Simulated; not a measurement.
# Au8K4, PBE: a self-consistent calculation at fixed positions

Program: an electronic-structure code (development build), plane waves with its own PAW datasets. The cell is strained, with displaced atoms. It was generated, and needn't be a real material.

## Input

Lengths are in Å, energies in eV and positions fractional. Keys for the starting density, mixing and convergence are left out.

```yaml
crystal:
  lattice:
    - [2.784614, 4.787591, -0.005845]
    - [-2.794237, 4.793147, 0.015809]
    - [-0.037705, 0.010017, 9.740606]
  atoms:
    - { symbol: Au, position: [0.17929, 0.174083, 0.243675] }
    - { symbol: Au, position: [0.813, 0.35223, 0.742305] }
    - { symbol: Au, position: [0.677323, 0.163866, 0.254947] }
    - { symbol: Au, position: [0.844331, 0.812914, 0.743293] }
    - { symbol: Au, position: [0.18418, 0.651155, 0.244075] }
    - { symbol: Au, position: [0.344113, 0.834893, 0.744954] }
    - { symbol: Au, position: [0.992421, 0.998719, 0.999094] }
    - { symbol: Au, position: [0.011865, 0.99685, 0.500448] }
    - { symbol: K, position: [0.337556, 0.316782, 0.940605] }
    - { symbol: K, position: [0.653006, 0.676203, 0.439856] }
    - { symbol: K, position: [0.336339, 0.326174, 0.558753] }
    - { symbol: K, position: [0.647872, 0.689763, 0.06122] }
kpoints:
  mp_grid: { grid: [4, 4, 2], shift: [0.0, 0.0, 0.5] }
magnetization:
  spin_polarized: false
scf:
  occupations: { method: fermi_dirac }
  lower_state_search: "off"
hamiltonian:
  pseudopotentials: { kind: paw }
  xc: pbe
basis:
  ecutwfc: 420
```

## Result

- Free energy: -111348.9182 eV per cell, -9279.0765 eV per atom (its zero depends on the PAW datasets)
- Energy extrapolated to zero smearing: -111348.8738 eV per cell
- Valence electrons: 188
- k-points at the start of the run: 16
- Spin: not polarised

Electrons near each atom are the smooth valence density's integral over a sphere (radii in Å: Au 1.40, K 1.40). The spheres may overlap, only waves up to 11 Å⁻¹ are summed, and the values aren't ionic charges.

| Atom | Electrons |
|---|---|
| Au 1 | 17.89 |
| Au 2 | 17.89 |
| Au 3 | 17.88 |
| Au 4 | 17.89 |
| Au 5 | 17.88 |
| Au 6 | 17.89 |
| Au 7 | 17.82 |
| Au 8 | 17.84 |
| K 9 | 7.92 |
| K 10 | 7.93 |
| K 11 | 7.93 |
| K 12 | 7.93 |

Long-wave Fourier components of the smooth valence density, as its integral over the cell times exp(-iG·r), in electrons:

| h k l | d, Å | Re | Im |
|---|---|---|---|
| 0 0 1 | 9.740 | -1.41 | -0.02 |
| 0 0 2 | 4.870 | -42.2 | -5.20 |
| 0 1 0 | 4.825 | 30.3 | 1.39 |
| 1 0 0 | 4.817 | 28.1 | -1.02 |
| 1 1 0 | 4.790 | 29.8 | -0.74 |
| 0 1 1 | 4.337 | -19.4 | -1.62 |
| 1 0 -1 | 4.327 | 19.7 | -0.98 |
| 0 1 -1 | 4.311 | 20.3 | 1.19 |
| 1 0 1 | 4.308 | -19.3 | -0.07 |
| 1 1 1 | 4.302 | 18.1 | 0.88 |
| 1 1 -1 | 4.295 | -20.2 | 2.69 |
| 0 1 2 | 3.441 | 11.9 | 0.05 |
| 1 0 -2 | 3.434 | 8.21 | 0.84 |
| 1 1 2 | 3.419 | 5.22 | 0.52 |

This state isn't known to be the ground state.
